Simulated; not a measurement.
# Li4Si2Zr, a composed functional: a self-consistent calculation at fixed positions

Program: an electronic-structure code (development build), plane waves with its own PAW datasets. The cell is a known structure type with other elements put in, then strained and with its atoms displaced. It was generated, and needn't be a real material.

## Input

Lengths are in Å, energies in eV and positions fractional. Keys for the starting density, mixing and convergence are left out.

```yaml
crystal:
  lattice:
    - [4.673898, -0.033837, 0.014024]
    - [-2.366253, 4.026813, -0.02078]
    - [-2.328714, 1.333142, 6.021663]
  atoms:
    - { symbol: Li, position: [0.830915, 0.345206, 0.340248] }
    - { symbol: Li, position: [0.260461, 0.851181, 0.651398] }
    - { symbol: Li, position: [0.956664, 0.051469, 0.762901] }
    - { symbol: Li, position: [0.058851, 0.88569, 0.240255] }
    - { symbol: Si, position: [0.643372, 0.460774, 0.933182] }
    - { symbol: Si, position: [0.328585, 0.650158, 0.081899] }
    - { symbol: Zr, position: [0.524876, 0.441388, 0.540837] }
kpoints:
  mp_grid: { grid: [3, 3, 2], shift: [0, 0, 0] }
magnetization:
  spin_polarized: false
scf:
  occupations: { method: fermi_dirac, width: 0.0835 }
hamiltonian:
  pseudopotentials: { kind: paw }
  xc:
    exchange: pbe
    correlation: pbe
    exx: { coeff: 0.218, omega: 0.272 }
basis:
  ecutwfc: 420
```

## Result

The hybrid ran on the mesh above. Its free energy and density were then corrected to a 5×5×3 mesh, by adding the change that a PBE run showed between the two meshes.

- Free energy: -6274.2766 eV per cell, -896.3252 eV per atom (its zero depends on the PAW datasets)
- Valence electrons: 32
- k-points at the start of the run: 10
- Spin: not polarised

Electrons near each atom are the smooth valence density's integral over a sphere (radii in Å: Li 1.40, Si 1.40, Zr 1.40). The spheres may overlap, only waves up to 11 Å⁻¹ are summed, and the values aren't ionic charges.

| Atom | Electrons |
|---|---|
| Li 1 | 3.02 |
| Li 2 | 3.08 |
| Li 3 | 2.93 |
| Li 4 | 2.82 |
| Si 5 | 3.31 |
| Si 6 | 3.08 |
| Zr 7 | 10.09 |

Long-wave Fourier components of the smooth valence density, as its integral over the cell times exp(-iG·r), in electrons:

| h k l | d, Å | Re | Im |
|---|---|---|---|
| 0 0 1 | 6.033 | -6.83 | 2.18 |
| 1 -1 -1 | 3.958 | -4.21 | 0.72 |
| 0 1 0 | 3.920 | -6.36 | -0.93 |
| 1 0 0 | 3.919 | -4.59 | 0.55 |
| 1 -1 0 | 3.719 | 5.17 | -5.62 |
| 1 0 -1 | 3.666 | 4.62 | 1.87 |
| 0 1 1 | 3.657 | 4.93 | 3.72 |
| 0 0 2 | 3.017 | 1.14 | -2.92 |
| 0 1 -1 | 3.011 | 3.59 | 1.92 |
| 1 -1 -2 | 3.010 | 4.30 | 0.12 |
| 1 0 1 | 3.005 | 4.97 | -3.05 |
| 1 -1 1 | 2.715 | -3.01 | 5.43 |
| 1 0 -2 | 2.686 | -4.65 | -2.49 |
| 0 1 2 | 2.678 | -4.98 | -1.40 |

This state isn't known to be the ground state.
